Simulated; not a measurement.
# Si2Cu2Lu2, HSE06: a self-consistent calculation at fixed positions

Program: an electronic-structure code (development build), plane waves with its own PAW datasets. The cell is strained, with displaced atoms. It was generated, and needn't be a real material.

## Input

Lengths are in Å, energies in eV and positions fractional. Keys for the starting density, mixing and convergence are left out.

```yaml
crystal:
  lattice:
    - [2.145433, 3.637265, 0.001822]
    - [-1.834224, 3.457587, -0.078437]
    - [0.13681, -0.075401, 6.736148]
  atoms:
    - { symbol: Si, position: [0.327239, 0.350233, 0.741228] }
    - { symbol: Si, position: [0.656638, 0.687538, 0.257683] }
    - { symbol: Cu, position: [0.32832, 0.354878, 0.246638] }
    - { symbol: Cu, position: [0.663687, 0.700609, 0.749427] }
    - { symbol: Lu, position: [0.015924, 0.986572, 0.996332] }
    - { symbol: Lu, position: [0.973909, 0.019976, 0.50197] }
kpoints:
  mp_grid: { grid: [3, 4, 2], shift: [0, 0, 0] }
magnetization:
  spin_polarized: false
scf:
  occupations: { method: fermi_dirac, width: 0.0353 }
hamiltonian:
  pseudopotentials: { kind: paw }
  xc: hse06
basis:
  ecutwfc: 420
```

## Result

The hybrid ran on the mesh above. Its free energy and density were then corrected to a 5×5×3 mesh, by adding the change that a PBE run showed between the two meshes.

- Free energy: -43988.3405 eV per cell, -7331.3901 eV per atom (its zero depends on the PAW datasets)
- Valence electrons: 96
- k-points at the start of the run: 14
- Spin: not polarised

Electrons near each atom are the smooth valence density's integral over a sphere (radii in Å: Si 1.40, Cu 1.40, Lu 1.40). The spheres may overlap, only waves up to 11 Å⁻¹ are summed, and the values aren't ionic charges.

| Atom | Electrons |
|---|---|
| Si 1 | 3.80 |
| Si 2 | 3.71 |
| Cu 3 | 19.04 |
| Cu 4 | 19.07 |
| Lu 5 | 22.97 |
| Lu 6 | 23.05 |

Long-wave Fourier components of the smooth valence density, as the integral over the cell of the density times exp(-iG·r), in electrons:

| h k l | d, Å | Re | Im |
|---|---|---|---|
| 0 0 1 | 6.731 | -0.03 | 0.81 |
| 1 0 0 | 3.599 | 20.2 | 0.71 |
| 1 1 0 | 3.536 | 19.2 | 3.07 |
| 0 0 2 | 3.365 | 2.94 | -0.38 |
| 0 1 0 | 3.334 | 20.8 | 1.91 |
| 1 0 1 | 3.208 | -23.7 | -4.94 |
| 1 1 -1 | 3.163 | -22.7 | 2.33 |
| 1 0 -1 | 3.141 | 23.8 | -5.05 |
| 1 1 1 | 3.099 | 22.5 | -3.59 |
| 0 1 -1 | 3.045 | 23.6 | -1.55 |
| 0 1 1 | 2.933 | -23.5 | 8.09 |
| 1 0 2 | 2.490 | 43.3 | 1.97 |
| 1 1 -2 | 2.468 | 44.1 | -2.42 |
| 1 0 -2 | 2.427 | 43.2 | 0.65 |

This state isn't known to be the ground state.
